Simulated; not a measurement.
# RuNb, r2SCAN: a self-consistent calculation at fixed positions

Program: an electronic-structure code (development build), plane waves with its own PAW datasets. The cell is a known structure type with other elements put in, at an estimated volume. It was generated, and needn't be a real material.

## Input

Lengths are in Å, energies in eV and positions fractional. Keys for the starting density, mixing and convergence are left out.

```yaml
crystal:
  lattice:
    - [3.06613, 0.0, 0.0]
    - [0.0, 3.06613, 0.0]
    - [0.0, 0.0, 3.06613]
  atoms:
    - { symbol: Ru, position: [0.5, 0.5, 0.5] }
    - { symbol: Nb, position: [0.0, 0.0, 0.0] }
kpoints:
  mp_grid: { grid: [6, 6, 6], shift: [0.0, 0.0, 0.0] }
magnetization:
  spin_polarized: false
scf:
  occupations: { method: fermi_dirac }
  lower_state_search: "off"
hamiltonian:
  pseudopotentials: { kind: paw }
  xc: r2scan
basis:
  ecutwfc: 500
```

## Result

- Free energy: -10454.5589 eV per cell, -5227.2794 eV per atom (its zero depends on the PAW datasets)
- Energy extrapolated to zero smearing: -10454.5175 eV per cell
- Valence electrons: 29
- k-points at the start of the run: 20
- Spin: not polarised

Electrons near each atom are the smooth valence density's integral over a sphere (radii in Å: Ru 1.40, Nb 1.40). The spheres may overlap, only waves up to 11 Å⁻¹ are summed, and the values aren't ionic charges.

| Atom | Electrons |
|---|---|
| Ru 1 | 15.60 |
| Nb 2 | 11.73 |

Long-wave Fourier components of the smooth valence density, as its integral over the cell times exp(-iG·r), in electrons:

| h k l | d, Å | Re | Im |
|---|---|---|---|
| 0 0 1 | 3.066 | -2.92 | 0.00 |
| 0 1 0 | 3.066 | -2.92 | 0.00 |
| 1 0 0 | 3.066 | -2.92 | 0.00 |
| 0 1 1 | 2.168 | 10.8 | 0.00 |
| 0 1 -1 | 2.168 | 10.8 | 0.00 |
| 1 0 1 | 2.168 | 10.8 | 0.00 |
| 1 0 -1 | 2.168 | 10.8 | 0.00 |
| 1 1 0 | 2.168 | 10.8 | 0.00 |
| 1 -1 0 | 2.168 | 10.8 | 0.00 |
| 1 1 1 | 1.770 | -1.70 | 0.00 |
| 1 1 -1 | 1.770 | -1.70 | 0.00 |
| 1 -1 1 | 1.770 | -1.70 | 0.00 |
| 1 -1 -1 | 1.770 | -1.70 | 0.00 |
| 0 0 2 | 1.533 | 5.18 | 0.00 |

This state isn't known to be the ground state.
